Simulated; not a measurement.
# S8Pd2P2Na2Se, PBE: a self-consistent calculation at fixed positions

Program: an electronic-structure code (development build), plane waves with its own PAW datasets. The cell is a crystal's, with a point defect. It was generated, and needn't be a real material.

## Input

Lengths are in Å, energies in eV and positions fractional. Keys for the starting density, mixing and convergence are left out.

```yaml
crystal:
  lattice:
    - [0.228308, 7.701048, 0.038217]
    - [7.889485, 0.228308, -0.061629]
    - [4.110473, 3.932695, -6.313083]
  atoms:
    - { symbol: S, position: [0.290566, 0.482221, 0.715934] }
    - { symbol: S, position: [0.492521, 0.981703, 0.708771] }
    - { symbol: S, position: [0.971731, 0.79693, 0.714244] }
    - { symbol: S, position: [0.762546, 0.285295, 0.709195] }
    - { symbol: S, position: [0.209338, 0.725482, 0.289135] }
    - { symbol: S, position: [0.002986, 0.21418, 0.287736] }
    - { symbol: S, position: [0.501163, 0.020589, 0.257117] }
    - { symbol: S, position: [0.675825, 0.49768, 0.308506] }
    - { symbol: Pd, position: [7.7e-05, 0.523152, 0.991043] }
    - { symbol: Pd, position: [0.541098, 0.049106, 0.961537] }
    - { symbol: P, position: [0.24934, 0.746334, 0.487672] }
    - { symbol: P, position: [0.755307, 0.227921, 0.52619] }
    - { symbol: Na, position: [0.247121, 0.248573, 0.49407] }
    - { symbol: Na, position: [0.708783, 0.718552, 0.534339] }
    - { symbol: Se, position: [0.003606, 0.942913, 0.003263] }
kpoints:
  mp_grid: { grid: [3, 3, 3], shift: [0.5, 0.5, 0.0] }
magnetization:
  spin_polarized: false
scf:
  occupations: { method: fermi_dirac }
  lower_state_search: "off"
hamiltonian:
  pseudopotentials: { kind: paw }
  xc: pbe
basis:
  ecutwfc: 420
```

## Result

- Free energy: -31117.5029 eV per cell, -2074.5002 eV per atom (its zero depends on the PAW datasets)
- Energy extrapolated to zero smearing: -31117.3423 eV per cell
- Valence electrons: 128
- k-points at the start of the run: 14
- Spin: not polarised

Electrons near each atom are the smooth valence density's integral over a sphere (radii in Å: S 1.32, Pd 1.40, P 1.39, Na 1.40, Se 1.40). The spheres may overlap, only waves up to 11 Å⁻¹ are summed, and the values aren't ionic charges.

| Atom | Electrons |
|---|---|
| S 1 | 5.27 |
| S 2 | 5.23 |
| S 3 | 5.23 |
| S 4 | 6.20 |
| S 5 | 5.47 |
| S 6 | 5.36 |
| S 7 | 5.35 |
| S 8 | 5.16 |
| Pd 9 | 17.16 |
| Pd 10 | 17.68 |
| P 11 | 5.19 |
| P 12 | 5.53 |
| Na 13 | 8.13 |
| Na 14 | 8.13 |
| Se 15 | 14.61 |

Long-wave Fourier components of the smooth valence density, as its integral over the cell times exp(-iG·r), in electrons:

| h k l | d, Å | Re | Im |
|---|---|---|---|
| 0 1 1 | 6.730 | 14.5 | 5.08 |
| 0 1 0 | 6.631 | 12.7 | 1.69 |
| 1 0 0 | 6.596 | 11.5 | 3.93 |
| 1 0 1 | 6.534 | 12.1 | -0.03 |
| 0 0 1 | 6.301 | 13.5 | 6.20 |
| 1 1 1 | 5.672 | -23.8 | 12.2 |
| 1 -1 0 | 5.349 | -20.4 | -7.86 |
| 1 1 2 | 4.224 | -21.7 | 5.58 |
| 1 1 0 | 4.207 | -19.0 | 11.6 |
| 1 -1 -1 | 4.116 | -22.9 | -5.30 |
| 1 -1 1 | 4.041 | -23.5 | -10.4 |
| 0 2 1 | 3.939 | 46.8 | 1.92 |
| 2 0 1 | 3.845 | 50.2 | -2.47 |
| 0 1 2 | 3.732 | 11.3 | 4.67 |

This state isn't known to be the ground state.
